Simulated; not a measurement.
# P2Ba2Fe4O10, PBE: a self-consistent calculation at fixed positions

Program: an electronic-structure code (development build), plane waves with its own PAW datasets. The cell is a known structure type with other elements put in, at an estimated volume. It was generated, and needn't be a real material.

## Input

Lengths are in Å, energies in eV and positions fractional. Keys for the starting density, mixing and convergence are left out.

```yaml
crystal:
  lattice:
    - [3.85010873, 3.83577272, 0.0]
    - [0.0, 3.83577272, 7.41097663]
    - [3.85010873, 0.0, 7.41097663]
  atoms:
    - { symbol: P, position: [0.25, 0.75, 0.75] }
    - { symbol: P, position: [0.75, 0.25, 0.25] }
    - { symbol: Ba, position: [0.0, 0.0, 0.0] }
    - { symbol: Ba, position: [0.5, 0.5, 0.5] }
    - { symbol: Fe, position: [0.36793, 0.13207, 0.13207] }
    - { symbol: Fe, position: [0.86793, 0.63207, 0.63207] }
    - { symbol: Fe, position: [0.13207, 0.36793, 0.36793] }
    - { symbol: Fe, position: [0.63207, 0.86793, 0.86793] }
    - { symbol: O, position: [0.0, 0.5, 0.5] }
    - { symbol: O, position: [0.5, 0.0, 0.0] }
    - { symbol: O, position: [0.093, 0.907, 0.407] }
    - { symbol: O, position: [0.593, 0.407, 0.907] }
    - { symbol: O, position: [0.407, 0.593, 0.093] }
    - { symbol: O, position: [0.907, 0.093, 0.593] }
    - { symbol: O, position: [0.09375, 0.40625, 0.90625] }
    - { symbol: O, position: [0.59375, 0.90625, 0.40625] }
    - { symbol: O, position: [0.40625, 0.09375, 0.59375] }
    - { symbol: O, position: [0.90625, 0.59375, 0.09375] }
kpoints:
  mp_grid: { grid: [4, 4, 4], shift: [0.5, 0.5, 0.0] }
magnetization:
  spin_polarized: true
scf:
  occupations: { method: gaussian, width: 0.0151 }
hamiltonian:
  pseudopotentials: { kind: paw }
  xc: pbe
basis:
  ecutwfc: 420
```

## Result

- Free energy: -37003.6821 eV per cell, -2055.7601 eV per atom (its zero depends on the PAW datasets)
- Energy extrapolated to zero smearing: -37003.6812 eV per cell
- Valence electrons: 154
- k-points at the start of the run: 32 (the crystal's symmetry wasn't imposed)
- Spin: collinear
- Total spin moment of the cell: about -0.1 μB

Electrons near each atom are the smooth valence density's integral over a sphere (radii in Å: P 1.39, Ba 1.40, Fe 1.40, O 0.95). The spheres may overlap, only waves up to 11 Å⁻¹ are summed, and the values aren't ionic charges. The spin moments are the program's own, from other spheres that don't overlap.

| Atom | Electrons | Spin moment, μB |
|---|---|---|
| P 1 | 3.84 | -0.01 |
| P 2 | 3.84 | -0.01 |
| Ba 3 | 7.43 | 0.00 |
| Ba 4 | 7.43 | 0.00 |
| Fe 5 | 16.20 | -3.01 |
| Fe 6 | 16.20 | 3.01 |
| Fe 7 | 16.20 | -3.01 |
| Fe 8 | 16.20 | 3.01 |
| O 9 | 5.70 | 0.00 |
| O 10 | 5.70 | 0.00 |
| O 11 | 5.62 | 0.00 |
| O 12 | 5.62 | 0.00 |
| O 13 | 5.62 | 0.00 |
| O 14 | 5.62 | 0.00 |
| O 15 | 5.62 | 0.00 |
| O 16 | 5.62 | 0.00 |
| O 17 | 5.62 | 0.00 |
| O 18 | 5.62 | 0.00 |

Long-wave Fourier components of the smooth valence density, as its integral over the cell times exp(-iG·r), in electrons:

| h k l | d, Å | Re | Im |
|---|---|---|---|
| 0 1 1 | 7.411 | -3.49 | 0.00 |
| 1 0 1 | 3.850 | -45.9 | 0.00 |
| 1 1 0 | 3.836 | -45.9 | 0.00 |
| 0 2 2 | 3.705 | -53.1 | 0.00 |
| 1 1 2 | 3.417 | -0.89 | 0.00 |
| 1 -1 0 | 3.417 | -0.89 | 0.00 |
| 1 0 -1 | 3.406 | -1.23 | 0.00 |
| 1 2 1 | 3.406 | -1.23 | 0.00 |
| 0 1 -1 | 2.717 | 25.7 | 0.00 |
| 2 1 1 | 2.717 | 25.7 | 0.00 |
| 1 2 3 | 2.670 | 40.7 | 0.00 |
| 1 -2 -1 | 2.670 | 40.7 | 0.00 |
| 1 -1 -2 | 2.665 | 41.1 | 0.00 |
| 1 3 2 | 2.665 | 41.1 | 0.00 |

This state isn't known to be the ground state.
